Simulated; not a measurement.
# Os2LuB2, r2SCAN: a self-consistent calculation at fixed positions

Program: an electronic-structure code (development build), plane waves with its own PAW datasets. The cell is a known structure type with other elements put in, at an estimated volume. It was generated, and needn't be a real material.

## Input

Lengths are in Å, energies in eV and positions fractional. Keys for the starting density, mixing and convergence are left out.

```yaml
crystal:
  lattice:
    - [0.0, 3.858415, 0.0]
    - [3.858415, 0.0, 0.0]
    - [1.929208, 1.929208, -4.483112]
  atoms:
    - { symbol: Os, position: [0.75, 0.25, 0.5] }
    - { symbol: Os, position: [0.25, 0.75, 0.5] }
    - { symbol: Lu, position: [0.0, 0.0, 0.0] }
    - { symbol: B, position: [0.375, 0.375, 0.25] }
    - { symbol: B, position: [0.625, 0.625, 0.75] }
kpoints:
  mp_grid: { grid: [5, 5, 4], shift: [0.0, 0.0, 0.5] }
magnetization:
  spin_polarized: false
scf:
  occupations: { method: fermi_dirac }
  lower_state_search: "off"
hamiltonian:
  pseudopotentials: { kind: paw }
  xc: r2scan
basis:
  ecutwfc: 500
```

## Result

- Free energy: -37853.9766 eV per cell, -7570.7953 eV per atom (its zero depends on the PAW datasets)
- Energy extrapolated to zero smearing: -37853.9292 eV per cell
- Valence electrons: 63
- k-points at the start of the run: 30
- Spin: not polarised

Electrons near each atom are the smooth valence density's integral over a sphere (radii in Å: Os 1.40, Lu 1.40, B 1.15). The spheres may overlap, only waves up to 11 Å⁻¹ are summed, and the values aren't ionic charges.

| Atom | Electrons |
|---|---|
| Os 1 | 15.28 |
| Os 2 | 15.28 |
| Lu 3 | 22.98 |
| B 4 | 2.98 |
| B 5 | 2.98 |

Long-wave Fourier components of the smooth valence density, as its integral over the cell times exp(-iG·r), in electrons:

| h k l | d, Å | Re | Im |
|---|---|---|---|
| 0 0 1 | 4.483 | -3.97 | 0.00 |
| 0 1 0 | 3.544 | 16.4 | 0.00 |
| 0 1 1 | 3.544 | 16.3 | 0.00 |
| 1 0 0 | 3.544 | 16.4 | 0.00 |
| 1 0 1 | 3.544 | 16.3 | 0.00 |
| 1 1 1 | 2.728 | 2.14 | 0.00 |
| 1 -1 0 | 2.728 | 2.14 | 0.00 |
| 0 1 2 | 2.363 | 15.8 | 0.00 |
| 0 1 -1 | 2.363 | 15.8 | 0.00 |
| 1 0 2 | 2.363 | 15.8 | 0.00 |
| 1 0 -1 | 2.363 | 15.8 | 0.00 |
| 1 -1 1 | 2.331 | 27.6 | 0.00 |
| 1 1 0 | 2.331 | 27.6 | 0.00 |
| 1 1 2 | 2.331 | 27.6 | 0.00 |

This state isn't known to be the ground state.
